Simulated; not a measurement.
# RbBr, PBE: a self-consistent calculation at fixed positions

Program: an electronic-structure code (development build), plane waves with its own PAW datasets. The cell matches entry 1010048 of the Crystallography Open Database, at 1.034 times its volume per atom.

## Input

Lengths are in Å, energies in eV and positions fractional. Keys for the starting density, mixing and convergence are left out.

```yaml
crystal:
  lattice:
    - [0.0, 3.466035, 3.466035]
    - [3.466035, 0.0, 3.466035]
    - [3.466035, 3.466035, 0.0]
  atoms:
    - { symbol: Rb, position: [0.0, 0.0, 0.0] }
    - { symbol: Br, position: [0.5, 0.5, 0.5] }
kpoints:
  mp_grid: { grid: [5, 5, 5], shift: [0.0, 0.0, 0.0] }
magnetization:
  spin_polarized: false
scf:
  occupations: { method: fermi_dirac, width: 0.0638 }
  lower_state_search: "off"
hamiltonian:
  pseudopotentials: { kind: paw }
  xc: pbe
basis:
  ecutwfc: 420
```

## Result

- Free energy: -6054.0661 eV per cell, -3027.0330 eV per atom (its zero depends on the PAW datasets)
- Energy extrapolated to zero smearing: -6054.0661 eV per cell
- Valence electrons: 16
- k-points at the start of the run: 10
- Spin: not polarised

Electrons near each atom are the smooth valence density's integral over a sphere (radii in Å: Rb 1.40, Br 1.40). The spheres may overlap, only waves up to 11 Å⁻¹ are summed, and the values aren't ionic charges.

| Atom | Electrons |
|---|---|
| Rb 1 | 7.45 |
| Br 2 | 6.10 |

Long-wave Fourier components of the smooth valence density, as its integral over the cell times exp(-iG·r), in electrons:

| h k l | d, Å | Re | Im |
|---|---|---|---|
| 0 1 0 | 4.002 | 1.19 | 0.00 |
| 1 0 0 | 4.002 | 1.19 | 0.00 |
| 0 0 1 | 4.002 | 1.19 | 0.00 |
| 1 1 1 | 4.002 | 1.19 | 0.00 |
| 1 1 0 | 3.466 | 8.62 | 0.00 |
| 0 1 1 | 3.466 | 8.62 | 0.00 |
| 1 0 1 | 3.466 | 8.62 | 0.00 |
| 1 2 1 | 2.451 | 4.77 | 0.00 |
| 1 -1 0 | 2.451 | 4.77 | 0.00 |
| 2 1 1 | 2.451 | 4.77 | 0.00 |
| 0 1 -1 | 2.451 | 4.77 | 0.00 |
| 1 0 -1 | 2.451 | 4.77 | 0.00 |
| 1 1 2 | 2.451 | 4.77 | 0.00 |
| 0 2 1 | 2.090 | 1.19 | 0.00 |

This state isn't known to be the ground state.
